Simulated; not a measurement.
# Yb2Pd4In2, PBE +U: a self-consistent calculation at fixed positions

Program: an electronic-structure code (development build), plane waves with its own PAW datasets. The cell is a known structure type with other elements put in, at an estimated volume. It was generated, and needn't be a real material.

## Input

Lengths are in Å, energies in eV and positions fractional. Keys for the starting density, mixing and convergence are left out.

```yaml
crystal:
  lattice:
    - [0.0, 3.28680704, 3.28680704]
    - [6.57361408, 0.0, 6.57361408]
    - [3.28680704, 3.28680704, 0.0]
  atoms:
    - { symbol: Yb, position: [0.5, 0.25, 0.5] }
    - { symbol: Yb, position: [0.5, 0.75, 0.5] }
    - { symbol: Pd, position: [0.25, 0.125, 0.25] }
    - { symbol: Pd, position: [0.25, 0.625, 0.25] }
    - { symbol: Pd, position: [0.75, 0.375, 0.75] }
    - { symbol: Pd, position: [0.75, 0.875, 0.75] }
    - { symbol: In, position: [0.0, 0.0, 0.0] }
    - { symbol: In, position: [0.0, 0.5, 0.0] }
kpoints:
  mp_grid: { grid: [5, 3, 5], shift: [0.5, 0.5, 0.5] }
magnetization:
  spin_polarized: false
scf:
  occupations: { method: gaussian, width: 0.0574 }
hamiltonian:
  pseudopotentials: { kind: paw }
  xc: pbe
  hubbard:
    projectors: all-electron-ortho-atomic
    sites: [{ species: Yb, l: f, u_eff: 6.96 }]
basis:
  ecutwfc: 420
```

## Result

- Free energy: -66680.7420 eV per cell, -8335.0928 eV per atom (its zero depends on the PAW datasets)
- Energy extrapolated to zero smearing: -66680.7376 eV per cell
- Valence electrons: 146
- k-points at the start of the run: 24
- Spin: not polarised

Electrons near each atom are the smooth valence density's integral over a sphere (radii in Å: Yb 1.40, Pd 1.40, In 1.40). The spheres may overlap, only waves up to 11 Å⁻¹ are summed, and the values aren't ionic charges.

| Atom | Electrons |
|---|---|
| Yb 1 | 22.41 |
| Yb 2 | 22.41 |
| Pd 3 | 17.37 |
| Pd 4 | 17.37 |
| Pd 5 | 17.37 |
| Pd 6 | 17.37 |
| In 7 | 11.63 |
| In 8 | 11.63 |

Eigenvalues of the Hubbard occupation matrices (for one spin):

- Yb 1 4f: 0.99 0.99 0.99 0.99 0.99 1.00 1.00
- Yb 2 4f: 0.99 0.99 0.99 0.99 0.99 1.00 1.00

Long-wave Fourier components of the smooth valence density, as its integral over the cell times exp(-iG·r), in electrons:

| h k l | d, Å | Re | Im |
|---|---|---|---|
| 0 0 1 | 3.795 | -19.3 | 0.00 |
| 0 2 0 | 3.795 | -19.3 | 0.00 |
| 1 0 0 | 3.795 | -19.3 | 0.00 |
| 1 2 1 | 3.795 | -19.3 | 0.00 |
| 0 2 1 | 3.287 | 1.20 | 0.00 |
| 1 0 1 | 3.287 | 1.19 | 0.00 |
| 1 2 0 | 3.287 | 1.20 | 0.00 |
| 0 2 -1 | 2.324 | 75.4 | 0.00 |
| 1 0 -1 | 2.324 | 75.5 | 0.00 |
| 1 2 2 | 2.324 | 75.4 | 0.00 |
| 1 4 1 | 2.324 | 75.4 | 0.00 |
| 1 -2 0 | 2.324 | 75.4 | 0.00 |
| 2 2 1 | 2.324 | 75.4 | 0.00 |
| 0 2 2 | 1.982 | -14.4 | 0.00 |

This state isn't known to be the ground state.
